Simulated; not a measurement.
# Sb3Ti2Cu, PBE with spin-orbit coupling: a self-consistent calculation at fixed positions

Program: an electronic-structure code (development build), plane waves with its own PAW datasets. The cell is strained, with displaced atoms. It was generated, and needn't be a real material.

## Input

Lengths are in Å, energies in eV and positions fractional. Keys for the starting density, mixing and convergence are left out.

```yaml
crystal:
  lattice:
    - [3.955215, -0.000464, -0.000737]
    - [-0.000464, 3.94415, -0.00155]
    - [-0.001624, -0.003416, 8.700213]
  atoms:
    - { symbol: Sb, position: [0.041, 0.466349, 0.39168] }
    - { symbol: Sb, position: [0.476334, 0.035321, 0.622265] }
    - { symbol: Ti, position: [0.016686, 0.509706, 0.727763] }
    - { symbol: Ti, position: [0.492974, 0.003268, 0.261155] }
    - { symbol: Sb, position: [0.501188, 0.507644, 0.992185] }
    - { symbol: Cu, position: [0.991276, 0.031025, 0.996535] }
kpoints:
  mp_grid: { grid: [5, 5, 2], shift: [0.5, 0.5, 0.0] }
magnetization:
  noncollinear: true
  spin_orbit: true
scf:
  occupations: { method: fermi_dirac }
hamiltonian:
  pseudopotentials: { kind: paw_fr }
  xc: pbe
basis:
  ecutwfc: 420
```

## Result

- Free energy: -31086.8686 eV per cell, -5181.1448 eV per atom (its zero depends on the PAW datasets)
- Energy extrapolated to zero smearing: -31086.7799 eV per cell
- Valence electrons: 88
- k-points at the start of the run: 26
- Spin: spinor wavefunctions, with every site's spin moment under 0.01 μB

Electrons near each atom are the smooth valence density's integral over a sphere (radii in Å: Sb 1.40, Ti 1.40, Cu 1.40). The spheres may overlap, only waves up to 11 Å⁻¹ are summed, and the values aren't ionic charges.

| Atom | Electrons |
|---|---|
| Sb 1 | 13.12 |
| Sb 2 | 13.13 |
| Ti 3 | 10.68 |
| Ti 4 | 10.59 |
| Sb 5 | 13.10 |
| Cu 6 | 18.37 |

Long-wave Fourier components of the smooth valence density, as its integral over the cell times exp(-iG·r), in electrons:

| h k l | d, Å | Re | Im |
|---|---|---|---|
| 0 0 1 | 8.700 | 9.06 | 1.91 |
| 0 0 2 | 4.350 | 12.7 | 0.33 |
| 1 0 0 | 3.955 | 5.08 | -4.72 |
| 0 1 0 | 3.944 | 5.01 | -6.91 |
| 1 0 -1 | 3.601 | 4.60 | 1.22 |
| 1 0 1 | 3.600 | 4.38 | 7.15 |
| 0 1 -1 | 3.593 | 6.79 | 4.01 |
| 0 1 1 | 3.591 | 5.97 | -2.68 |
| 1 0 -2 | 2.927 | 6.72 | -12.2 |
| 1 0 2 | 2.926 | 8.09 | 15.0 |
| 0 1 -2 | 2.923 | 3.68 | 11.0 |
| 0 1 2 | 2.921 | 3.92 | -17.0 |
| 0 0 3 | 2.900 | 36.9 | 1.37 |
| 1 -1 0 | 2.793 | -6.81 | 4.44 |

This state isn't known to be the ground state.
